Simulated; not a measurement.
# Ag2La2Sb4, PBE: a self-consistent calculation at fixed positions

Program: an electronic-structure code (development build), plane waves with its own PAW datasets. The cell is strained, with displaced atoms. It was generated, and needn't be a real material.

## Input

Lengths are in Å, energies in eV and positions fractional. Keys for the starting density, mixing and convergence are left out.

```yaml
crystal:
  lattice:
    - [4.373726, 0.011795, -0.000645]
    - [0.011795, 4.370695, 0.015993]
    - [-0.001596, 0.039576, 10.876314]
  atoms:
    - { symbol: Ag, position: [0.752996, 0.256242, 0.005957] }
    - { symbol: Ag, position: [0.230984, 0.754432, 0.006565] }
    - { symbol: La, position: [0.256598, 0.23882, 0.766502] }
    - { symbol: La, position: [0.772204, 0.752403, 0.237706] }
    - { symbol: Sb, position: [0.238716, 0.245331, 0.323732] }
    - { symbol: Sb, position: [0.743087, 0.735577, 0.675873] }
    - { symbol: Sb, position: [0.750935, 0.253639, 0.502701] }
    - { symbol: Sb, position: [0.259106, 0.743314, 0.500028] }
kpoints:
  mp_grid: { grid: [4, 4, 2], shift: [0.5, 0.0, 0.0] }
magnetization:
  spin_polarized: false
scf:
  occupations: { method: fermi_dirac }
  lower_state_search: "off"
hamiltonian:
  pseudopotentials: { kind: paw }
  xc: pbe
basis:
  ecutwfc: 420
```

## Result

- Free energy: -53618.9314 eV per cell, -6702.3664 eV per atom (its zero depends on the PAW datasets)
- Energy extrapolated to zero smearing: -53618.8536 eV per cell
- Valence electrons: 120
- k-points at the start of the run: 16
- Spin: not polarised

Electrons near each atom are the smooth valence density's integral over a sphere (radii in Å: Ag 1.40, La 1.40, Sb 1.40). The spheres may overlap, only waves up to 11 Å⁻¹ are summed, and the values aren't ionic charges.

| Atom | Electrons |
|---|---|
| Ag 1 | 17.95 |
| Ag 2 | 17.95 |
| La 3 | 8.22 |
| La 4 | 8.24 |
| Sb 5 | 13.31 |
| Sb 6 | 13.32 |
| Sb 7 | 13.25 |
| Sb 8 | 13.25 |

Long-wave Fourier components of the smooth valence density, as its integral over the cell times exp(-iG·r), in electrons:

| h k l | d, Å | Re | Im |
|---|---|---|---|
| 0 0 1 | 10.876 | -2.80 | -1.25 |
| 0 0 2 | 5.438 | 27.7 | -2.68 |
| 1 0 0 | 4.374 | 2.52 | 0.10 |
| 0 1 0 | 4.371 | -1.06 | -0.02 |
| 0 1 1 | 4.066 | -6.52 | -1.00 |
| 1 0 -1 | 4.058 | 10.5 | 2.21 |
| 1 0 1 | 4.057 | -5.38 | -2.40 |
| 0 1 -1 | 4.045 | 8.31 | 0.70 |
| 0 0 3 | 3.625 | 25.4 | -2.64 |
| 0 1 2 | 3.419 | 16.2 | 1.01 |
| 1 0 -2 | 3.409 | -16.7 | -0.47 |
| 1 0 2 | 3.408 | 18.2 | 0.74 |
| 0 1 -2 | 3.395 | -17.8 | -1.01 |
| 1 1 0 | 3.100 | 17.5 | -1.58 |

This state isn't known to be the ground state.
